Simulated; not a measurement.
# DyP, r2SCAN +U: a self-consistent calculation at fixed positions

Program: an electronic-structure code (development build), plane waves with its own PAW datasets. The cell is a known structure type with other elements put in, at an estimated volume. It was generated, and needn't be a real material.

## Input

Lengths are in Å, energies in eV and positions fractional. Keys for the starting density, mixing and convergence are left out.

```yaml
crystal:
  lattice:
    - [0.0, 2.827422, 2.827422]
    - [2.827422, 0.0, 2.827422]
    - [2.827422, 2.827422, 0.0]
  symmetry: { detect: false, time_reversal: true }
  atoms:
    - { symbol: Dy, position: [0.0, 0.0, 0.0] }
    - { symbol: P, position: [0.5, 0.5, 0.5] }
kpoints:
  mp_grid: { grid: [6, 6, 6], shift: [0.0, 0.0, 0.0] }
magnetization:
  spin_polarized: false
scf:
  occupations: { method: fermi_dirac }
hamiltonian:
  pseudopotentials: { kind: paw }
  xc: r2scan
  hubbard:
    projectors: all-electron-ortho-atomic
    sites: [{ species: Dy, l: f, u_eff: 4.69 }]
basis:
  ecutwfc: 500
```

## Result

- Free energy: -11374.2477 eV per cell, -5687.1238 eV per atom (its zero depends on the PAW datasets)
- Energy extrapolated to zero smearing: -11374.1896 eV per cell
- Valence electrons: 25
- k-points at the start of the run: 112
- Spin: not polarised

Electrons near each atom are the smooth valence density's integral over a sphere (radii in Å: Dy 1.40, P 1.39). The spheres may overlap, only waves up to 11 Å⁻¹ are summed, and the values aren't ionic charges.

| Atom | Electrons |
|---|---|
| Dy 1 | 17.81 |
| P 2 | 4.65 |

Eigenvalues of the Hubbard occupation matrices (for one spin):

- Dy 1 4f: 0.00 0.01 0.66 1.00 1.00 1.00 1.00

Long-wave Fourier components of the smooth valence density, as its integral over the cell times exp(-iG·r), in electrons:

| h k l | d, Å | Re | Im |
|---|---|---|---|
| 0 0 1 | 3.265 | 11.1 | 0.00 |
| 0 1 0 | 3.265 | 11.1 | 0.00 |
| 1 0 0 | 3.265 | 11.1 | 0.00 |
| 1 1 1 | 3.265 | 11.1 | 0.00 |
| 0 1 1 | 2.827 | 13.7 | 0.00 |
| 1 0 1 | 2.827 | 13.6 | 0.00 |
| 1 1 0 | 2.827 | 13.6 | 0.00 |
| 1 2 1 | 1.999 | 8.87 | 0.00 |
| 2 1 1 | 1.999 | 8.86 | 0.00 |
| 0 1 -1 | 1.999 | 8.82 | 0.00 |
| 1 0 -1 | 1.999 | 8.88 | 0.00 |
| 1 1 2 | 1.999 | 8.87 | 0.00 |
| 1 -1 0 | 1.999 | 8.88 | 0.00 |
| 0 1 2 | 1.705 | 7.04 | 0.00 |

This state isn't known to be the ground state.
